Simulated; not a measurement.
# Ba3Zn2Sb4, r2SCAN: a self-consistent calculation at fixed positions

Program: an electronic-structure code (development build), plane waves with its own PAW datasets. The cell is a known structure type with other elements put in, then strained and with its atoms displaced. It was generated, and needn't be a real material.

## Input

Lengths are in Å, energies in eV and positions fractional. Keys for the starting density, mixing and convergence are left out.

```yaml
crystal:
  lattice:
    - [0.027873, 4.805163, -0.069332]
    - [8.66183, -2.351517, 0.329958]
    - [2.590638, 0.117957, -6.970638]
  atoms:
    - { symbol: Ba, position: [0.056732, 0.293478, 0.413289] }
    - { symbol: Ba, position: [0.827901, 0.704718, 0.579848] }
    - { symbol: Ba, position: [0.980238, 0.004059, 0.005796] }
    - { symbol: Zn, position: [0.314902, 0.657905, 0.966953] }
    - { symbol: Zn, position: [0.645074, 0.325868, 0.034114] }
    - { symbol: Sb, position: [0.199274, 0.411472, 0.778581] }
    - { symbol: Sb, position: [0.816642, 0.616897, 0.181793] }
    - { symbol: Sb, position: [0.460788, 0.992907, 0.699258] }
    - { symbol: Sb, position: [0.484216, 0.985928, 0.31779] }
kpoints:
  mp_grid: { grid: [4, 3, 3], shift: [0.0, 0.0, 0.5] }
magnetization:
  spin_polarized: false
scf:
  occupations: { method: fermi_dirac }
  lower_state_search: "off"
hamiltonian:
  pseudopotentials: { kind: paw }
  xc: r2scan
basis:
  ecutwfc: 500
```

## Result

- Free energy: -50548.3129 eV per cell, -5616.4792 eV per atom (its zero depends on the PAW datasets)
- Energy extrapolated to zero smearing: -50548.3022 eV per cell
- Valence electrons: 114
- k-points at the start of the run: 19
- Spin: not polarised

Electrons near each atom are the smooth valence density's integral over a sphere (radii in Å: Ba 1.40, Zn 1.40, Sb 1.40). The spheres may overlap, only waves up to 11 Å⁻¹ are summed, and the values aren't ionic charges.

| Atom | Electrons |
|---|---|
| Ba 1 | 7.37 |
| Ba 2 | 7.38 |
| Ba 3 | 7.44 |
| Zn 4 | 11.04 |
| Zn 5 | 10.94 |
| Sb 6 | 13.18 |
| Sb 7 | 13.21 |
| Sb 8 | 13.17 |
| Sb 9 | 13.18 |

Long-wave Fourier components of the smooth valence density, as its integral over the cell times exp(-iG·r), in electrons:

| h k l | d, Å | Re | Im |
|---|---|---|---|
| 0 1 0 | 8.235 | -2.03 | 3.02 |
| 0 0 1 | 7.053 | 14.2 | 0.91 |
| 0 1 1 | 6.460 | -11.0 | -1.07 |
| 0 1 -1 | 4.676 | -19.5 | 2.56 |
| 1 0 0 | 4.613 | -10.3 | -1.74 |
| 1 -1 0 | 4.610 | -15.8 | -0.29 |
| 0 2 1 | 4.177 | -15.5 | -0.28 |
| 0 2 0 | 4.118 | 14.8 | 0.48 |
| 1 0 1 | 4.085 | 21.2 | -1.42 |
| 1 -1 -1 | 3.970 | 19.1 | -3.19 |
| 1 -1 1 | 3.756 | -14.8 | -2.39 |
| 0 1 2 | 3.691 | 0.82 | 3.13 |
| 1 0 -1 | 3.669 | -20.9 | 2.32 |
| 1 1 0 | 3.617 | -21.5 | -1.45 |

This state isn't known to be the ground state.
